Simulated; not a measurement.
# Cs2Sb6Cd2, PBE: a self-consistent calculation at fixed positions

Program: an electronic-structure code (development build), plane waves with its own PAW datasets. The cell is a known structure type with other elements put in, then strained and with its atoms displaced. It was generated, and needn't be a real material.

## Input

Lengths are in Å, energies in eV and positions fractional. Keys for the starting density, mixing and convergence are left out.

```yaml
crystal:
  lattice:
    - [7.669661, -0.037671, 0.080657]
    - [-3.867455, 6.602789, -0.122262]
    - [0.069011, -0.080948, 6.516641]
  atoms:
    - { symbol: Cs, position: [0.739885, 0.375152, 0.248878] }
    - { symbol: Cs, position: [0.337953, 0.650134, 0.699037] }
    - { symbol: Sb, position: [0.155153, 0.859291, 0.300042] }
    - { symbol: Sb, position: [0.364542, 0.189301, 0.745906] }
    - { symbol: Sb, position: [0.164028, 0.339149, 0.262933] }
    - { symbol: Sb, position: [0.818907, 0.126785, 0.741201] }
    - { symbol: Sb, position: [0.67097, 0.825046, 0.271983] }
    - { symbol: Sb, position: [0.86527, 0.666919, 0.768706] }
    - { symbol: Cd, position: [0.980392, 0.985076, 0.992672] }
    - { symbol: Cd, position: [0.054312, 0.045351, 0.515674] }
kpoints:
  mp_grid: { grid: [3, 3, 3], shift: [0.5, 0.5, 0.0] }
magnetization:
  spin_polarized: false
scf:
  occupations: { method: fermi_dirac }
  lower_state_search: "off"
hamiltonian:
  pseudopotentials: { kind: paw }
  xc: pbe
basis:
  ecutwfc: 420
```

## Result

- Free energy: -66752.2295 eV per cell, -6675.2230 eV per atom (its zero depends on the PAW datasets)
- Energy extrapolated to zero smearing: -66752.1002 eV per cell
- Valence electrons: 148
- k-points at the start of the run: 14
- Spin: not polarised

Electrons near each atom are the smooth valence density's integral over a sphere (radii in Å: Cs 1.40, Sb 1.40, Cd 1.40). The spheres may overlap, only waves up to 11 Å⁻¹ are summed, and the values aren't ionic charges.

| Atom | Electrons |
|---|---|
| Cs 1 | 6.72 |
| Cs 2 | 6.72 |
| Sb 3 | 13.17 |
| Sb 4 | 13.04 |
| Sb 5 | 13.08 |
| Sb 6 | 13.10 |
| Sb 7 | 12.99 |
| Sb 8 | 13.06 |
| Cd 9 | 19.07 |
| Cd 10 | 19.35 |

Long-wave Fourier components of the smooth valence density, as its integral over the cell times exp(-iG·r), in electrons:

| h k l | d, Å | Re | Im |
|---|---|---|---|
| 1 -1 0 | 6.654 | 44.3 | -1.23 |
| 1 0 0 | 6.599 | 44.5 | -1.54 |
| 0 1 0 | 6.582 | 41.4 | -2.16 |
| 0 0 1 | 6.514 | -8.52 | 2.97 |
| 1 -1 1 | 4.728 | 11.9 | -0.39 |
| 0 1 -1 | 4.688 | -12.6 | -0.51 |
| 1 0 1 | 4.649 | -8.31 | 10.2 |
| 1 0 -1 | 4.623 | 10.1 | 14.0 |
| 1 -1 -1 | 4.585 | -10.0 | -0.70 |
| 0 1 1 | 4.574 | 8.40 | 6.99 |
| 2 -1 0 | 3.834 | 16.2 | -9.12 |
| 1 -2 0 | 3.824 | 19.6 | 2.56 |
| 1 1 0 | 3.793 | 14.1 | -0.14 |
| 1 -2 1 | 3.345 | -10.8 | -0.80 |

This state isn't known to be the ground state.
